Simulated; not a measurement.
# B16O24, r2SCAN: a self-consistent calculation at fixed positions

Program: an electronic-structure code (development build), plane waves with its own PAW datasets. The cell is a slab in vacuum. It was generated, and needn't be a real material.

## Input

Lengths are in Å, energies in eV and positions fractional. Keys for the starting density, mixing and convergence are left out.

```yaml
crystal:
  lattice:
    - [4.216828, 0.0, 0.0]
    - [-2.369566, 3.885862, 0.0]
    - [0.0, 0.0, 30.05604774]
  atoms:
    - { symbol: B, position: [0.429663, 0.967641, 0.28686048] }
    - { symbol: B, position: [0.833781, 0.735552, 0.4045025] }
    - { symbol: B, position: [0.257474, 0.434613, 0.51977053] }
    - { symbol: B, position: [0.639622, 0.163261, 0.63222801] }
    - { symbol: B, position: [0.721569, 0.330709, 0.71719502] }
    - { symbol: B, position: [0.596414, 0.179392, 0.37763344] }
    - { symbol: B, position: [0.92771, 0.86113, 0.49191034] }
    - { symbol: B, position: [0.367428, 0.58027, 0.6063977] }
    - { symbol: B, position: [0.84048, 0.764865, 0.32211284] }
    - { symbol: B, position: [0.224242, 0.501321, 0.43836986] }
    - { symbol: B, position: [0.635917, 0.211871, 0.55155113] }
    - { symbol: B, position: [0.013705, 0.943089, 0.66790698] }
    - { symbol: B, position: [0.164876, 0.364025, 0.34799577] }
    - { symbol: B, position: [0.513054, 0.082311, 0.45540023] }
    - { symbol: B, position: [0.900631, 0.780288, 0.57952224] }
    - { symbol: B, position: [0.305813, 0.534685, 0.69408638] }
    - { symbol: O, position: [0.145182, 0.633058, 0.30792643] }
    - { symbol: O, position: [0.541503, 0.333473, 0.42369074] }
    - { symbol: O, position: [0.920326, 0.07589, 0.54585467] }
    - { symbol: O, position: [0.346145, 0.814794, 0.65644295] }
    - { symbol: O, position: [0.670759, 0.71455, 0.28280498] }
    - { symbol: O, position: [0.044649, 0.453036, 0.39548145] }
    - { symbol: O, position: [0.337189, 0.15635, 0.50344902] }
    - { symbol: O, position: [0.749173, 0.855685, 0.61898367] }
    - { symbol: O, position: [0.600538, 0.533309, 0.35419632] }
    - { symbol: O, position: [0.984937, 0.262482, 0.47360516] }
    - { symbol: O, position: [0.358662, 0.01125, 0.58645369] }
    - { symbol: O, position: [0.763348, 0.709025, 0.70074197] }
    - { symbol: O, position: [0.206468, 0.202134, 0.29639487] }
    - { symbol: O, position: [0.541578, 0.865922, 0.41689508] }
    - { symbol: O, position: [0.948298, 0.603707, 0.53069634] }
    - { symbol: O, position: [0.406014, 0.384799, 0.64435681] }
    - { symbol: O, position: [0.727783, 0.083792, 0.33476066] }
    - { symbol: O, position: [0.123, 0.843163, 0.44872971] }
    - { symbol: O, position: [0.455364, 0.517678, 0.56244707] }
    - { symbol: O, position: [0.90178, 0.255564, 0.67884984] }
    - { symbol: O, position: [0.143221, 0.006054, 0.3678893] }
    - { symbol: O, position: [0.504038, 0.69182, 0.48819755] }
    - { symbol: O, position: [0.90474, 0.404039, 0.59643814] }
    - { symbol: O, position: [0.323856, 0.154964, 0.71113595] }
kpoints:
  mp_grid: { grid: [5, 5, 1], shift: [0.5, 0.5, 0.0] }
magnetization:
  spin_polarized: false
scf:
  occupations: { method: fermi_dirac, width: 0.0966 }
  lower_state_search: "off"
hamiltonian:
  pseudopotentials: { kind: paw }
  xc: r2scan
efield:
  axis: 3
  dipole_correction: true
  amplitude: 0.06
basis:
  ecutwfc: 500
```

## Result

- Free energy: -16126.6369 eV per cell, -403.1659 eV per atom (its zero depends on the PAW datasets)
- Energy extrapolated to zero smearing: -16126.5449 eV per cell
- Valence electrons: 192
- k-points at the start of the run: 13
- Spin: not polarised

Electrons near each atom are the smooth valence density's integral over a sphere (radii in Å: B 1.15, O 0.95). The spheres may overlap, only waves up to 11 Å⁻¹ are summed, and the values aren't ionic charges.

| Atom | Electrons |
|---|---|
| B 1 | 2.93 |
| B 2 | 3.41 |
| B 3 | 4.80 |
| B 4 | 3.95 |
| B 5 | 3.71 |
| B 6 | 3.87 |
| B 7 | 4.08 |
| B 8 | 4.67 |
| B 9 | 4.93 |
| B 10 | 4.28 |
| B 11 | 3.87 |
| B 12 | 3.65 |
| B 13 | 3.78 |
| B 14 | 4.67 |
| B 15 | 4.09 |
| B 16 | 3.37 |
| O 17 | 5.88 |
| O 18 | 6.09 |
| O 19 | 6.00 |
| O 20 | 5.94 |
| O 21 | 5.80 |
| O 22 | 6.06 |
| O 23 | 6.04 |
| O 24 | 6.15 |
| O 25 | 6.12 |
| O 26 | 6.03 |
| O 27 | 6.03 |
| O 28 | 5.95 |
| O 29 | 5.60 |
| O 30 | 6.04 |
| O 31 | 5.92 |
| O 32 | 5.97 |
| O 33 | 5.96 |
| O 34 | 6.13 |
| O 35 | 6.18 |
| O 36 | 6.02 |
| O 37 | 5.96 |
| O 38 | 6.08 |
| O 39 | 6.01 |
| O 40 | 5.89 |

Long-wave Fourier components of the smooth valence density, as its integral over the cell times exp(-iG·r), in electrons:

| h k l | d, Å | Re | Im |
|---|---|---|---|
| 0 0 1 | 30.056 | -132 | -0.58 |
| 0 0 2 | 15.028 | 16.7 | -0.59 |
| 0 0 3 | 10.019 | 39.7 | 2.07 |
| 0 0 4 | 7.514 | -14.9 | -1.43 |
| 0 0 5 | 6.011 | -20.1 | -0.53 |
| 0 0 6 | 5.009 | 12.2 | 0.87 |
| 0 0 7 | 4.294 | 14.4 | 0.66 |
| 0 1 0 | 3.886 | -0.41 | -1.61 |
| 0 1 1 | 3.854 | 5.93 | 1.91 |
| 0 1 -1 | 3.854 | -4.63 | 1.75 |
| 1 -1 0 | 3.808 | 11.4 | 0.97 |
| 1 -1 1 | 3.778 | -2.07 | -1.97 |
| 1 -1 -1 | 3.778 | -6.60 | -0.87 |
| 0 1 2 | 3.762 | -2.36 | -1.28 |

This state isn't known to be the ground state.
